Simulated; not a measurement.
# Se4TiZr, r2SCAN with spin-orbit coupling: a self-consistent calculation at fixed positions

Program: an electronic-structure code (development build), plane waves with its own PAW datasets. The cell is strained, with displaced atoms. It was generated, and needn't be a real material.

## Input

Lengths are in Å, energies in eV and positions fractional. Keys for the starting density, mixing and convergence are left out.

```yaml
crystal:
  lattice:
    - [6.093726, -0.023807, 0.000333]
    - [-0.01432, 3.692645, -0.030865]
    - [0.000338, -0.052157, 6.230223]
  atoms:
    - { symbol: Se, position: [0.28373, 0.0237, 0.323277] }
    - { symbol: Se, position: [0.77509, 0.013452, 0.687318] }
    - { symbol: Ti, position: [0.039368, 0.966776, 0.982232], spin: 1, spin_axis: [5.0e-05, -0.00837, 0.99996] }
    - { symbol: Se, position: [0.237659, 0.519774, 0.825732] }
    - { symbol: Se, position: [0.7439, 0.528436, 0.138103] }
    - { symbol: Zr, position: [0.983688, 0.516449, 0.518971] }
kpoints:
  mp_grid: { grid: [3, 5, 3], shift: [0.0, 0.0, 0.0] }
magnetization:
  noncollinear: true
  spin_orbit: true
scf:
  occupations: { method: fermi_dirac }
hamiltonian:
  pseudopotentials: { kind: paw_fr }
  xc: r2scan
basis:
  ecutwfc: 500
```

## Result

- Free energy: -28600.1473 eV per cell, -4766.6912 eV per atom (its zero depends on the PAW datasets)
- Energy extrapolated to zero smearing: -28600.1338 eV per cell
- Valence electrons: 88
- k-points at the start of the run: 45
- Spin: spinor wavefunctions, with every site's spin moment under 0.01 μB

Electrons near each atom are the smooth valence density's integral over a sphere (radii in Å: Se 1.40, Ti 1.40, Zr 1.40). The spheres may overlap, only waves up to 11 Å⁻¹ are summed, and the values aren't ionic charges.

| Atom | Electrons |
|---|---|
| Se 1 | 15.02 |
| Se 2 | 15.36 |
| Ti 3 | 11.04 |
| Se 4 | 15.37 |
| Se 5 | 15.00 |
| Zr 6 | 10.12 |

Long-wave Fourier components of the smooth valence density, as its integral over the cell times exp(-iG·r), in electrons:

| h k l | d, Å | Re | Im |
|---|---|---|---|
| 0 0 1 | 6.230 | 4.56 | 4.44 |
| 1 0 0 | 6.094 | 19.4 | -1.35 |
| 1 0 1 | 4.356 | -0.41 | 7.88 |
| 1 0 -1 | 4.356 | 2.97 | -7.43 |
| 0 1 0 | 3.692 | 1.10 | 3.38 |
| 0 1 -1 | 3.200 | -7.59 | 5.06 |
| 1 -1 0 | 3.169 | 0.95 | -4.56 |
| 0 1 1 | 3.153 | -8.79 | 2.97 |
| 1 1 0 | 3.147 | -1.00 | 0.29 |
| 0 0 2 | 3.115 | -9.84 | -0.80 |
| 2 0 0 | 3.047 | -30.1 | 3.16 |
| 1 -1 1 | 2.841 | -23.7 | -5.52 |
| 1 1 -1 | 2.825 | 47.6 | -9.04 |
| 1 -1 -1 | 2.808 | 47.0 | -0.95 |

This state isn't known to be the ground state.
